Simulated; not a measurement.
# RuZr, PBE with spin-orbit coupling: a self-consistent calculation at fixed positions

Program: an electronic-structure code (development build), plane waves with its own PAW datasets. The cell is a known structure type with other elements put in, at an estimated volume. It was generated, and needn't be a real material.

## Input

Lengths are in Å, energies in eV and positions fractional. Keys for the starting density, mixing and convergence are left out.

```yaml
crystal:
  lattice:
    - [3.101478, 0.0, 0.0]
    - [0.0, 3.101478, 0.0]
    - [0.0, 0.0, 3.101478]
  atoms:
    - { symbol: Ru, position: [0.5, 0.5, 0.5], spin: 2, spin_axis: [0.0, 0.0, 1.0] }
    - { symbol: Zr, position: [0.0, 0.0, 0.0] }
kpoints:
  mp_grid: { grid: [6, 6, 6], shift: [0.0, 0.0, 0.0] }
magnetization:
  noncollinear: true
  spin_orbit: true
scf:
  occupations: { method: fermi_dirac }
hamiltonian:
  pseudopotentials: { kind: paw_fr }
  xc: pbe
basis:
  ecutwfc: 420
```

## Result

- Free energy: -10065.6571 eV per cell, -5032.8285 eV per atom (its zero depends on the PAW datasets)
- Energy extrapolated to zero smearing: -10065.6431 eV per cell
- Valence electrons: 28
- k-points at the start of the run: 40
- Spin: spinor wavefunctions, with every site's spin moment under 0.01 μB

Electrons near each atom are the smooth valence density's integral over a sphere (radii in Å: Ru 1.40, Zr 1.40). The spheres may overlap, only waves up to 11 Å⁻¹ are summed, and the values aren't ionic charges.

| Atom | Electrons |
|---|---|
| Ru 1 | 15.59 |
| Zr 2 | 10.61 |

Long-wave Fourier components of the smooth valence density, as its integral over the cell times exp(-iG·r), in electrons:

| h k l | d, Å | Re | Im |
|---|---|---|---|
| 0 0 1 | 3.102 | -3.79 | 0.00 |
| 0 1 0 | 3.102 | -3.79 | 0.00 |
| 1 0 0 | 3.102 | -3.79 | 0.00 |
| 0 1 1 | 2.193 | 10.4 | 0.00 |
| 0 1 -1 | 2.193 | 10.4 | 0.00 |
| 1 0 1 | 2.193 | 10.4 | 0.00 |
| 1 0 -1 | 2.193 | 10.4 | 0.00 |
| 1 1 0 | 2.193 | 10.4 | 0.00 |
| 1 -1 0 | 2.193 | 10.4 | 0.00 |
| 1 1 1 | 1.791 | -2.19 | 0.00 |
| 1 1 -1 | 1.791 | -2.19 | 0.00 |
| 1 -1 1 | 1.791 | -2.19 | 0.00 |
| 1 -1 -1 | 1.791 | -2.19 | 0.00 |
| 0 0 2 | 1.551 | 4.92 | 0.00 |

This state isn't known to be the ground state.
